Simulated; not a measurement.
# Au2S, RPBE: a self-consistent calculation at fixed positions

Program: an electronic-structure code (development build), plane waves with its own PAW datasets. The cell is a known structure type with other elements put in, at an estimated volume. It was generated, and needn't be a real material.

## Input

Lengths are in Å, energies in eV and positions fractional. Keys for the starting density, mixing and convergence are left out.

```yaml
crystal:
  lattice:
    - [0.0, 3.549733, 0.0]
    - [3.549733, 0.0, 0.0]
    - [1.774866, 1.774866, -4.339507]
  atoms:
    - { symbol: Au, position: [0.333, 0.333, 0.334] }
    - { symbol: Au, position: [0.667, 0.667, 0.666] }
    - { symbol: S, position: [0.0, 0.0, 0.0] }
kpoints:
  mp_grid: { grid: [6, 6, 4], shift: [0.5, 0.5, 0.5] }
magnetization:
  spin_polarized: false
scf:
  occupations: { method: methfessel_paxton, width: 0.0224 }
  lower_state_search: "off"
hamiltonian:
  pseudopotentials: { kind: paw }
  xc: rpbe
basis:
  ecutwfc: 420
```

## Result

- Free energy: -27231.2577 eV per cell, -9077.0859 eV per atom (its zero depends on the PAW datasets)
- Energy extrapolated to zero smearing: -27231.2576 eV per cell
- Valence electrons: 44
- k-points at the start of the run: 42
- Spin: not polarised

Electrons near each atom are the smooth valence density's integral over a sphere (radii in Å: Au 1.40, S 1.32). The spheres may overlap, only waves up to 11 Å⁻¹ are summed, and the values aren't ionic charges.

| Atom | Electrons |
|---|---|
| Au 1 | 17.70 |
| Au 2 | 17.70 |
| S 3 | 5.08 |

Long-wave Fourier components of the smooth valence density, as its integral over the cell times exp(-iG·r), in electrons:

| h k l | d, Å | Re | Im |
|---|---|---|---|
| 0 0 1 | 4.340 | -11.0 | 0.00 |
| 0 1 0 | 3.285 | -9.59 | 0.00 |
| 0 1 1 | 3.285 | -9.59 | 0.00 |
| 1 0 0 | 3.285 | -9.59 | 0.00 |
| 1 0 1 | 3.285 | -9.59 | 0.00 |
| 1 1 1 | 2.510 | 21.2 | 0.00 |
| 1 -1 0 | 2.510 | 21.2 | 0.00 |
| 0 1 -1 | 2.243 | 18.1 | 0.00 |
| 1 0 -1 | 2.243 | 18.1 | 0.00 |
| 0 1 2 | 2.243 | 18.2 | 0.00 |
| 1 0 2 | 2.243 | 18.2 | 0.00 |
| 1 1 0 | 2.173 | -7.04 | 0.00 |
| 1 -1 1 | 2.173 | -7.04 | 0.00 |
| 1 -1 -1 | 2.173 | -7.04 | 0.00 |

This state isn't known to be the ground state.
